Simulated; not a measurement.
# O2, a composed functional: a self-consistent calculation at fixed positions

Program: an electronic-structure code (development build), plane waves with its own PAW datasets. The cell matches entry 9017506 of the Crystallography Open Database, at 1.005 times its volume per atom.

## Input

Lengths are in Å, energies in eV and positions fractional. Keys for the starting density, mixing and convergence are left out.

```yaml
crystal:
  lattice:
    - [1.415371, 0.8171689, 3.39235279]
    - [-1.415371, 0.8171689, 3.39235279]
    - [0.0, -1.63432779, 3.39235279]
  atoms:
    - { symbol: O, position: [0.05788, 0.05788, 0.05788] }
    - { symbol: O, position: [0.94212, 0.94212, 0.94212] }
kpoints:
  mp_grid: { grid: [7, 7, 7], shift: [0.5, 0.5, 0.5] }
magnetization:
  spin_polarized: false
scf:
  occupations: { method: fermi_dirac, width: 0.0169 }
  lower_state_search: "off"
hamiltonian:
  pseudopotentials: { kind: paw }
  xc:
    exchange: { pbe: { weight: 1.0, kappa: 1.195, mu: 0.1769 } }
    correlation: lyp
basis:
  ecutwfc: 420
```

## Result

- Free energy: -1125.8033 eV per cell, -562.9017 eV per atom (its zero depends on the PAW datasets)
- Energy extrapolated to zero smearing: -1125.8024 eV per cell
- Valence electrons: 12
- k-points at the start of the run: 44
- Spin: not polarised

Electrons near each atom are the smooth valence density's integral over a sphere (radii in Å: O 0.95). The spheres may overlap, only waves up to 11 Å⁻¹ are summed, and the values aren't ionic charges.

| Atom | Electrons |
|---|---|
| O 1 | 5.99 |
| O 2 | 5.99 |

Long-wave Fourier components of the smooth valence density, as its integral over the cell times exp(-iG·r), in electrons:

| h k l | d, Å | Re | Im |
|---|---|---|---|
| 1 1 1 | 3.392 | 3.99 | 0.00 |
| 0 1 0 | 2.383 | 6.52 | 0.00 |
| 1 0 0 | 2.383 | 6.52 | 0.00 |
| 0 0 1 | 2.383 | 6.52 | 0.00 |
| 1 0 1 | 2.209 | 4.80 | 0.00 |
| 0 1 1 | 2.209 | 4.80 | 0.00 |
| 1 1 0 | 2.209 | 4.80 | 0.00 |
| 2 1 1 | 1.765 | 0.45 | 0.00 |
| 1 1 2 | 1.765 | 0.45 | 0.00 |
| 1 2 1 | 1.765 | 0.45 | 0.00 |
| 2 2 2 | 1.696 | -2.91 | 0.00 |
| 1 2 2 | 1.566 | -1.09 | 0.00 |
| 2 1 2 | 1.566 | -1.09 | 0.00 |
| 2 2 1 | 1.566 | -1.09 | 0.00 |

This state isn't known to be the ground state.
